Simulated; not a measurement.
# Ag2Sc2O4, r2SCAN: a self-consistent calculation at fixed positions

Program: an electronic-structure code (development build), plane waves with its own PAW datasets. The cell is a known structure type with other elements put in, at an estimated volume. It was generated, and needn't be a real material.

## Input

Lengths are in Å, energies in eV and positions fractional. Keys for the starting density, mixing and convergence are left out.

```yaml
crystal:
  lattice:
    - [3.379252, 0.0, 0.0]
    - [-1.689626, 2.926523, 0.0]
    - [0.0, 0.0, 11.968875]
  atoms:
    - { symbol: Ag, position: [0.3333, 0.6667, 0.25] }
    - { symbol: Ag, position: [0.6666, 0.3333, 0.75] }
    - { symbol: Sc, position: [0.0, 0.0, 0.5] }
    - { symbol: Sc, position: [0.0, 0.0, 0.0] }
    - { symbol: O, position: [0.3333, 0.6667, 0.08928] }
    - { symbol: O, position: [0.6666, 0.3333, 0.58928] }
    - { symbol: O, position: [0.3333, 0.6667, 0.41072] }
    - { symbol: O, position: [0.6667, 0.3334, 0.91072] }
kpoints:
  mp_grid: { grid: [6, 6, 2], shift: [0.0, 0.0, 0.0] }
magnetization:
  spin_polarized: false
scf:
  occupations: { method: fermi_dirac }
  lower_state_search: "off"
hamiltonian:
  pseudopotentials: { kind: paw }
  xc: r2scan
basis:
  ecutwfc: 500
```

## Result

- Free energy: -21771.7333 eV per cell, -2721.4667 eV per atom (its zero depends on the PAW datasets)
- Energy extrapolated to zero smearing: -21771.7333 eV per cell
- Valence electrons: 84
- k-points at the start of the run: 40
- Spin: not polarised

Electrons near each atom are the smooth valence density's integral over a sphere (radii in Å: Ag 1.40, Sc 1.40, O 0.95). The spheres may overlap, only waves up to 11 Å⁻¹ are summed, and the values aren't ionic charges.

| Atom | Electrons |
|---|---|
| Ag 1 | 18.44 |
| Ag 2 | 18.44 |
| Sc 3 | 9.57 |
| Sc 4 | 9.57 |
| O 5 | 5.76 |
| O 6 | 5.76 |
| O 7 | 5.76 |
| O 8 | 5.76 |

Long-wave Fourier components of the smooth valence density, as the integral over the cell of the density times exp(-iG·r), in electrons:

| h k l | d, Å | Re | Im |
|---|---|---|---|
| 0 0 2 | 5.984 | -5.78 | 0.00 |
| 0 0 4 | 2.992 | 26.7 | 0.00 |
| 0 1 0 | 2.926 | -9.14 | 0.00 |
| 1 0 0 | 2.926 | -9.15 | -0.01 |
| 1 -1 0 | 2.926 | -9.15 | -0.01 |
| 0 1 1 | 2.843 | 29.0 | 0.00 |
| 0 1 -1 | 2.843 | -29.0 | 0.00 |
| 1 0 1 | 2.843 | -29.0 | -0.01 |
| 1 0 -1 | 2.843 | 29.0 | 0.01 |
| 1 -1 1 | 2.843 | 29.0 | 0.01 |
| 1 -1 -1 | 2.843 | -29.0 | -0.01 |
| 0 1 2 | 2.629 | 18.8 | 0.00 |
| 0 1 -2 | 2.629 | 18.8 | 0.00 |
| 1 0 2 | 2.629 | 18.8 | 0.01 |

This state isn't known to be the ground state.
